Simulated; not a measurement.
# H8Li2B2Ba4Zn4S4O4, r2SCAN: a self-consistent calculation at fixed positions

Program: an electronic-structure code (development build), plane waves with its own PAW datasets. The cell is a stack of two films. It was generated, and needn't be a real material.

## Input

Lengths are in Å, energies in eV and positions fractional. Keys for the starting density, mixing and convergence are left out.

```yaml
crystal:
  lattice:
    - [4.001339, 0.025758, -0.013494]
    - [-0.041989, -6.348632, 0.1118]
    - [-0.060364, -0.306814, 18.004607]
  atoms:
    - { symbol: H, position: [0.953792, 0.082931, 0.139551] }
    - { symbol: H, position: [0.528646, 0.578344, 0.019735] }
    - { symbol: Li, position: [0.763039, 0.337734, 0.195544] }
    - { symbol: Li, position: [0.753513, 0.828329, 0.194607] }
    - { symbol: B, position: [0.780994, 0.076081, 0.082359] }
    - { symbol: B, position: [0.233652, 0.57877, 0.194166] }
    - { symbol: H, position: [0.574779, 0.233358, 0.079741] }
    - { symbol: H, position: [0.243358, 0.430003, 0.154957] }
    - { symbol: H, position: [0.583174, 0.925558, 0.081288] }
    - { symbol: H, position: [0.236461, 0.730463, 0.151847] }
    - { symbol: H, position: [0.005289, 0.081364, 0.032805] }
    - { symbol: H, position: [0.997364, 0.582285, 0.02834] }
    - { symbol: Ba, position: [0.115487, 0.507012, 0.512449] }
    - { symbol: Ba, position: [0.617968, 0.509676, 0.886119] }
    - { symbol: Ba, position: [0.121285, 0.00425, 0.352686] }
    - { symbol: Ba, position: [0.632045, 0.998446, 0.72617] }
    - { symbol: Zn, position: [0.630562, 0.503373, 0.361625] }
    - { symbol: Zn, position: [0.119313, 0.499743, 0.736069] }
    - { symbol: Zn, position: [0.626544, 0.001008, 0.509369] }
    - { symbol: Zn, position: [0.134023, 0.004904, 0.884322] }
    - { symbol: S, position: [0.122154, 0.492772, 0.285084] }
    - { symbol: S, position: [0.632171, 0.512278, 0.65965] }
    - { symbol: S, position: [0.1174, 0.992427, 0.577628] }
    - { symbol: S, position: [0.634045, 0.002027, 0.954523] }
    - { symbol: O, position: [0.619095, 0.761772, 0.43452] }
    - { symbol: O, position: [0.127725, 0.748849, 0.806258] }
    - { symbol: O, position: [0.62469, 0.247175, 0.433023] }
    - { symbol: O, position: [0.118188, 0.250427, 0.804813] }
kpoints:
  mp_grid: { grid: [5, 3, 1], shift: [0.0, 0.0, 0.5] }
magnetization:
  spin_polarized: false
scf:
  occupations: { method: fermi_dirac }
  lower_state_search: "off"
hamiltonian:
  pseudopotentials: { kind: paw }
  xc: r2scan
basis:
  ecutwfc: 500
```

## Result

- Free energy: -43923.2886 eV per cell, -1568.6889 eV per atom (its zero depends on the PAW datasets)
- Energy extrapolated to zero smearing: -43923.2093 eV per cell
- Valence electrons: 156
- k-points at the start of the run: 8
- Spin: not polarised

Electrons near each atom are the smooth valence density's integral over a sphere (radii in Å: H 0.66, Li 1.40, B 1.15, Ba 1.40, Zn 1.40, S 1.32, O 0.95). The spheres may overlap, only waves up to 11 Å⁻¹ are summed, and the values aren't ionic charges.

| Atom | Electrons |
|---|---|
| H 1 | 0.75 |
| H 2 | 0.48 |
| Li 3 | 2.68 |
| Li 4 | 2.58 |
| B 5 | 3.40 |
| B 6 | 3.45 |
| H 7 | 0.72 |
| H 8 | 0.78 |
| H 9 | 0.77 |
| H 10 | 0.75 |
| H 11 | 0.72 |
| H 12 | 0.46 |
| Ba 13 | 7.32 |
| Ba 14 | 7.33 |
| Ba 15 | 7.33 |
| Ba 16 | 7.32 |
| Zn 17 | 11.35 |
| Zn 18 | 11.44 |
| Zn 19 | 11.44 |
| Zn 20 | 11.31 |
| S 21 | 5.66 |
| S 22 | 5.35 |
| S 23 | 5.38 |
| S 24 | 5.30 |
| O 25 | 5.62 |
| O 26 | 5.61 |
| O 27 | 5.63 |
| O 28 | 5.63 |

Long-wave Fourier components of the smooth valence density, as its integral over the cell times exp(-iG·r), in electrons:

| h k l | d, Å | Re | Im |
|---|---|---|---|
| 0 0 1 | 17.996 | -19.9 | 16.7 |
| 0 0 2 | 8.998 | -3.87 | 30.9 |
| 0 1 0 | 6.345 | 0.36 | 0.89 |
| 0 1 1 | 6.050 | 5.89 | 5.19 |
| 0 0 3 | 5.999 | -15.1 | -12.8 |
| 0 1 -1 | 5.920 | 6.58 | -7.46 |
| 0 1 2 | 5.272 | 23.8 | -0.92 |
| 0 1 -2 | 5.103 | 23.5 | -0.84 |
| 0 0 4 | 4.499 | -0.22 | 2.96 |
| 0 1 3 | 4.436 | -15.6 | 9.56 |
| 0 1 -3 | 4.286 | -11.4 | -11.5 |
| 1 0 0 | 4.001 | 1.80 | 4.82 |
| 1 0 -1 | 3.911 | -2.75 | -23.4 |
| 1 0 1 | 3.900 | 27.7 | 1.24 |

This state isn't known to be the ground state.
